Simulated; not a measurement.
# Sb2, PBE: a self-consistent calculation at fixed positions

Program: an electronic-structure code (development build), plane waves with its own PAW datasets. The system is an isolated atom, molecule or cluster in a periodic box.

## Input

Lengths are in Å, energies in eV and positions fractional. Keys for the starting density, mixing and convergence are left out.

```yaml
crystal:
  lattice:
    - [11.554348, 0.0, 0.0]
    - [0.0, 10.0637, 0.0]
    - [0.0, 0.0, 7.516581]
  atoms:
    - { symbol: Sb, position: [0.654479, 0.5618, 0.354197] }
    - { symbol: Sb, position: [0.920503, 0.42408, 0.360959] }
kpoints:
  mp_grid: { grid: [1, 1, 1], shift: [0.0, 0.0, 0.0] }
magnetization:
  spin_polarized: false
scf:
  occupations: { method: fermi_dirac }
  lower_state_search: "off"
hamiltonian:
  pseudopotentials: { kind: paw }
  xc: pbe
basis:
  ecutwfc: 420
```

## Result

- Free energy: -12964.3569 eV per cell, -6482.1785 eV per atom (its zero depends on the PAW datasets)
- Energy extrapolated to zero smearing: -12964.3113 eV per cell
- Valence electrons: 30
- k-points at the start of the run: 1
- Spin: not polarised

Electrons near each atom are the smooth valence density's integral over a sphere (radii in Å: Sb 1.40). The spheres may overlap, only waves up to 11 Å⁻¹ are summed, and the values aren't ionic charges.

| Atom | Electrons |
|---|---|
| Sb 1 | 12.77 |
| Sb 2 | 12.77 |

Long-wave Fourier components of the smooth valence density, as its integral over the cell times exp(-iG·r), in electrons:

| h k l | d, Å | Re | Im |
|---|---|---|---|
| 1 0 0 | 11.554 | 4.51 | 18.8 |
| 0 1 0 | 10.064 | -25.6 | -1.14 |
| 1 1 0 | 7.589 | -4.72 | -24.4 |
| 1 -1 0 | 7.589 | -2.27 | -7.91 |
| 0 0 1 | 7.517 | -16.9 | -21.0 |
| 1 0 1 | 6.301 | 10.4 | -13.4 |
| 1 0 -1 | 6.301 | -16.1 | -7.59 |
| 0 1 1 | 6.022 | 13.8 | 18.9 |
| 0 1 -1 | 6.022 | 15.1 | -17.3 |
| 2 0 0 | 5.777 | 2.05 | -1.05 |
| 1 1 1 | 5.340 | -14.5 | 17.0 |
| 1 1 -1 | 5.340 | 20.1 | 10.6 |
| 1 -1 1 | 5.340 | -3.99 | 5.65 |
| 1 -1 -1 | 5.340 | 7.30 | 3.05 |

This state isn't known to be the ground state.
